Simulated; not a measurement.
# O6La2V, BLYP: a self-consistent calculation at fixed positions

Program: an electronic-structure code (development build), plane waves with its own PAW datasets. The cell is a known structure type with other elements put in, at an estimated volume. It was generated, and needn't be a real material.

## Input

Lengths are in Å, energies in eV and positions fractional. Keys for the starting density, mixing and convergence are left out.

```yaml
crystal:
  lattice:
    - [0.0, 4.038141, 0.0]
    - [4.038141, 0.0, 0.0]
    - [2.01907, 2.01907, -7.895558]
  atoms:
    - { symbol: O, position: [0.31, 0.31, 0.88] }
    - { symbol: O, position: [0.69, 0.19, 0.12] }
    - { symbol: O, position: [0.81, 0.81, 0.88] }
    - { symbol: O, position: [0.19, 0.69, 0.12] }
    - { symbol: O, position: [0.75, 0.25, 0.5] }
    - { symbol: O, position: [0.25, 0.75, 0.5] }
    - { symbol: La, position: [0.174, 0.174, 0.652] }
    - { symbol: La, position: [0.826, 0.826, 0.348] }
    - { symbol: V, position: [0.5, 0.5, 0.0] }
kpoints:
  mp_grid: { grid: [5, 5, 3], shift: [0.5, 0.5, 0.0] }
magnetization:
  spin_polarized: false
scf:
  occupations: { method: fermi_dirac }
  lower_state_search: "off"
hamiltonian:
  pseudopotentials: { kind: paw }
  xc: blyp
basis:
  ecutwfc: 420
```

## Result

- Free energy: -18883.3213 eV per cell, -2098.1468 eV per atom (its zero depends on the PAW datasets)
- Energy extrapolated to zero smearing: -18883.2159 eV per cell
- Valence electrons: 71
- k-points at the start of the run: 24
- Spin: not polarised

Electrons near each atom are the smooth valence density's integral over a sphere (radii in Å: O 0.95, La 1.40, V 1.40). The spheres may overlap, only waves up to 11 Å⁻¹ are summed, and the values aren't ionic charges.

| Atom | Electrons |
|---|---|
| O 1 | 5.70 |
| O 2 | 5.70 |
| O 3 | 5.70 |
| O 4 | 5.70 |
| O 5 | 5.74 |
| O 6 | 5.74 |
| La 7 | 8.43 |
| La 8 | 8.43 |
| V 9 | 14.76 |

Long-wave Fourier components of the smooth valence density, as its integral over the cell times exp(-iG·r), in electrons:

| h k l | d, Å | Re | Im |
|---|---|---|---|
| 0 0 1 | 7.896 | 6.52 | 0.00 |
| 0 0 2 | 3.948 | 17.5 | 0.00 |
| 0 1 0 | 3.912 | -4.14 | 0.00 |
| 0 1 1 | 3.912 | -4.14 | 0.00 |
| 1 0 0 | 3.912 | -4.14 | 0.00 |
| 1 0 1 | 3.912 | -4.14 | 0.00 |
| 0 1 2 | 3.204 | -17.6 | 0.00 |
| 1 0 2 | 3.204 | -17.6 | 0.00 |
| 1 0 -1 | 3.204 | -17.6 | 0.00 |
| 0 1 -1 | 3.204 | -17.6 | 0.00 |
| 1 1 1 | 2.855 | 6.55 | 0.00 |
| 1 -1 0 | 2.855 | 6.55 | 0.00 |
| 1 -1 -1 | 2.685 | 12.1 | -11.5 |
| 1 1 0 | 2.685 | 12.1 | 11.5 |

This state isn't known to be the ground state.
